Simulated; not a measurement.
# B10Lu5, a composed functional: a self-consistent calculation at fixed positions

Program: an electronic-structure code (development build), plane waves with its own PAW datasets. The cell is a slab in vacuum. It was generated, and needn't be a real material.

## Input

Lengths are in Å, energies in eV and positions fractional. Keys for the starting density, mixing and convergence are left out.

```yaml
crystal:
  lattice:
    - [3.665845, 0.0, 0.0]
    - [0.188764, -3.22594, 0.0]
    - [0.0, 0.0, 29.46762366]
  atoms:
    - { symbol: B, position: [0.494116, 0.423309, 0.32553176] }
    - { symbol: B, position: [0.49566, 0.905034, 0.40416403] }
    - { symbol: B, position: [0.41979, 0.378985, 0.50126958] }
    - { symbol: B, position: [0.391023, 0.882077, 0.59820904] }
    - { symbol: B, position: [0.303895, 0.377323, 0.68246486] }
    - { symbol: B, position: [0.400462, 0.899582, 0.35513908] }
    - { symbol: B, position: [0.410559, 0.403325, 0.43587312] }
    - { symbol: B, position: [0.363811, 0.868618, 0.53462304] }
    - { symbol: B, position: [0.331021, 0.34513, 0.62609547] }
    - { symbol: B, position: [0.367693, 0.824487, 0.71154783] }
    - { symbol: Lu, position: [0.962603, 0.940506, 0.28845217] }
    - { symbol: Lu, position: [0.941967, 0.445409, 0.37943764] }
    - { symbol: Lu, position: [0.906119, 0.828563, 0.4679483] }
    - { symbol: Lu, position: [0.876979, 0.323411, 0.56170598] }
    - { symbol: Lu, position: [0.858339, 0.883453, 0.65176622] }
kpoints:
  mp_grid: { grid: [5, 6, 1], shift: [0.0, 0.5, 0.0] }
magnetization:
  spin_polarized: false
scf:
  occupations: { method: fermi_dirac }
  lower_state_search: "off"
hamiltonian:
  pseudopotentials: { kind: paw }
  xc: { exchange: { rpbe: 0.26, pbe: 0.74 }, correlation: lda }
efield:
  axis: 3
  dipole_correction: true
basis:
  ecutwfc: 420
```

## Result

- Free energy: -75693.8010 eV per cell, -5046.2534 eV per atom (its zero depends on the PAW datasets)
- Energy extrapolated to zero smearing: -75693.7233 eV per cell
- Valence electrons: 155
- k-points at the start of the run: 15
- Spin: not polarised

Electrons near each atom are the smooth valence density's integral over a sphere (radii in Å: B 1.15, Lu 1.40). The spheres may overlap, only waves up to 11 Å⁻¹ are summed, and the values aren't ionic charges.

| Atom | Electrons |
|---|---|
| B 1 | 3.04 |
| B 2 | 3.57 |
| B 3 | 3.08 |
| B 4 | 3.28 |
| B 5 | 3.24 |
| B 6 | 3.57 |
| B 7 | 3.15 |
| B 8 | 3.10 |
| B 9 | 3.40 |
| B 10 | 2.62 |
| Lu 11 | 22.98 |
| Lu 12 | 23.58 |
| Lu 13 | 23.30 |
| Lu 14 | 23.32 |
| Lu 15 | 23.37 |

Long-wave Fourier components of the smooth valence density, as the integral over the cell of the density times exp(-iG·r), in electrons:

| h k l | d, Å | Re | Im |
|---|---|---|---|
| 0 0 1 | 29.468 | -107 | -14.3 |
| 0 0 2 | 14.734 | 14.3 | 4.77 |
| 0 0 3 | 9.822 | 32.5 | 12.0 |
| 0 0 4 | 7.367 | -16.1 | -6.82 |
| 0 0 5 | 5.894 | -9.81 | -12.7 |
| 0 0 6 | 4.911 | 7.65 | 13.0 |
| 0 0 7 | 4.210 | 5.23 | 10.5 |
| 0 0 8 | 3.683 | -4.58 | -20.9 |
| 1 0 0 | 3.660 | 64.2 | 39.8 |
| 1 0 1 | 3.632 | -45.1 | -47.5 |
| 1 0 -1 | 3.632 | -40.2 | -13.1 |
| 1 0 2 | 3.552 | 9.95 | 19.8 |
| 1 0 -2 | 3.552 | -3.77 | 0.49 |
| 1 0 3 | 3.429 | 5.83 | 13.2 |

This state isn't known to be the ground state.
